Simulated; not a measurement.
# S4GeHgCu2, PBEsol: a self-consistent calculation at fixed positions

Program: an electronic-structure code (development build), plane waves with its own PAW datasets. The cell matches entry 1532032 of the Crystallography Open Database, at 1.040 times its volume per atom.

## Input

Lengths are in Å, energies in eV and positions fractional. Keys for the starting density, mixing and convergence are left out.

```yaml
crystal:
  lattice:
    - [0.0, 5.558698, 0.0]
    - [5.558698, 0.0, 0.0]
    - [2.779349, 2.779349, -5.339736]
  atoms:
    - { symbol: S, position: [0.4, 0.4, 0.7358] }
    - { symbol: S, position: [0.6, 0.1358, 0.2642] }
    - { symbol: S, position: [0.8642, 0.8642, 0.7358] }
    - { symbol: S, position: [0.1358, 0.6, 0.2642] }
    - { symbol: Ge, position: [0.5, 0.5, 0.0] }
    - { symbol: Hg, position: [0.0, 0.0, 0.0] }
    - { symbol: Cu, position: [0.75, 0.25, 0.5] }
    - { symbol: Cu, position: [0.25, 0.75, 0.5] }
kpoints:
  mp_grid: { grid: [4, 4, 4], shift: [0.0, 0.0, 0.0] }
magnetization:
  spin_polarized: false
scf:
  occupations: { method: cold, width: 0.0771 }
  lower_state_search: "off"
hamiltonian:
  pseudopotentials: { kind: paw }
  xc: pbesol
total_charge: -1
basis:
  ecutwfc: 420
```

## Result

- Free energy: -34631.9173 eV per cell, -4328.9897 eV per atom (its zero depends on the PAW datasets)
- Energy extrapolated to zero smearing: -34631.9150 eV per cell
- Valence electrons: 97
- k-points at the start of the run: 13
- Spin: not polarised

Electrons near each atom are the smooth valence density's integral over a sphere (radii in Å: S 1.32, Ge 1.40, Hg 1.40, Cu 1.40). The spheres may overlap, only waves up to 11 Å⁻¹ are summed, and the values aren't ionic charges.

| Atom | Electrons |
|---|---|
| S 1 | 5.45 |
| S 2 | 5.45 |
| S 3 | 5.45 |
| S 4 | 5.45 |
| Ge 5 | 13.20 |
| Hg 6 | 18.73 |
| Cu 7 | 18.71 |
| Cu 8 | 18.71 |

Long-wave Fourier components of the smooth valence density, as its integral over the cell times exp(-iG·r), in electrons:

| h k l | d, Å | Re | Im |
|---|---|---|---|
| 0 0 1 | 5.340 | -7.20 | 0.00 |
| 0 1 0 | 4.931 | 3.36 | 0.00 |
| 0 1 1 | 4.931 | 3.36 | 0.00 |
| 1 0 0 | 4.931 | 3.36 | 0.00 |
| 1 0 1 | 4.931 | 3.36 | 0.00 |
| 1 1 1 | 3.931 | -6.18 | 0.00 |
| 1 -1 0 | 3.931 | -6.18 | 0.00 |
| 1 1 0 | 3.166 | 52.7 | 11.2 |
| 1 1 2 | 3.166 | 52.7 | -11.2 |
| 1 -1 1 | 3.166 | 52.7 | 11.2 |
| 1 -1 -1 | 3.166 | 52.7 | -11.2 |
| 0 1 2 | 2.998 | 3.85 | 0.00 |
| 0 1 -1 | 2.998 | 3.85 | 0.00 |
| 1 0 2 | 2.998 | 3.85 | 0.00 |

This state isn't known to be the ground state.
